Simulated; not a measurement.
# Al4Au4, r2SCAN: a self-consistent calculation at fixed positions

Program: an electronic-structure code (development build), plane waves with its own PAW datasets. The cell is strained, with displaced atoms. It was generated, and needn't be a real material.

## Input

Lengths are in Å, energies in eV and positions fractional. Keys for the starting density, mixing and convergence are left out.

```yaml
crystal:
  lattice:
    - [6.413179, -0.111469, 0.013319]
    - [-0.057976, 3.272165, 0.069022]
    - [-0.33406, 0.137002, 6.137185]
  atoms:
    - { symbol: Al, position: [0.337781, 0.280346, 0.914509] }
    - { symbol: Al, position: [0.698032, 0.759803, 0.094779] }
    - { symbol: Au, position: [0.475632, 0.244838, 0.330496] }
    - { symbol: Au, position: [0.505915, 0.740041, 0.687877] }
    - { symbol: Au, position: [0.008136, 0.272386, 0.189464] }
    - { symbol: Au, position: [0.994731, 0.749185, 0.818352] }
    - { symbol: Al, position: [0.802869, 0.227919, 0.548822] }
    - { symbol: Al, position: [0.205406, 0.846135, 0.464895] }
kpoints:
  mp_grid: { grid: [3, 6, 3], shift: [0.0, 0.5, 0.0] }
magnetization:
  spin_polarized: false
scf:
  occupations: { method: fermi_dirac, width: 0.0135 }
  lower_state_search: "off"
hamiltonian:
  pseudopotentials: { kind: paw }
  xc: r2scan
basis:
  ecutwfc: 500
```

## Result

- Free energy: -54817.3807 eV per cell, -6852.1726 eV per atom (its zero depends on the PAW datasets)
- Energy extrapolated to zero smearing: -54817.3803 eV per cell
- Valence electrons: 88
- k-points at the start of the run: 27
- Spin: not polarised

Electrons near each atom are the smooth valence density's integral over a sphere (radii in Å: Al 1.40, Au 1.40). The spheres may overlap, only waves up to 11 Å⁻¹ are summed, and the values aren't ionic charges.

| Atom | Electrons |
|---|---|
| Al 1 | 2.39 |
| Al 2 | 2.22 |
| Au 3 | 18.29 |
| Au 4 | 18.35 |
| Au 5 | 18.14 |
| Au 6 | 18.11 |
| Al 7 | 2.37 |
| Al 8 | 2.66 |

Long-wave Fourier components of the smooth valence density, as its integral over the cell times exp(-iG·r), in electrons:

| h k l | d, Å | Re | Im |
|---|---|---|---|
| 1 0 0 | 6.402 | -0.29 | -2.10 |
| 0 0 1 | 6.134 | -1.77 | 0.58 |
| 1 0 -1 | 4.547 | 26.2 | 2.23 |
| 1 0 1 | 4.320 | 19.6 | -0.28 |
| 0 1 0 | 3.268 | -1.78 | 0.01 |
| 2 0 0 | 3.201 | 47.1 | 2.69 |
| 0 0 2 | 3.067 | -30.0 | 2.46 |
| 1 -1 0 | 2.950 | 1.93 | -0.16 |
| 0 1 1 | 2.937 | -42.0 | 2.14 |
| 2 0 -1 | 2.899 | -1.97 | -2.26 |
| 1 1 0 | 2.873 | -4.16 | -0.05 |
| 0 1 -1 | 2.835 | 38.9 | 1.46 |
| 1 0 -2 | 2.823 | -3.48 | 1.58 |
| 2 0 1 | 2.780 | 1.11 | -0.49 |

This state isn't known to be the ground state.
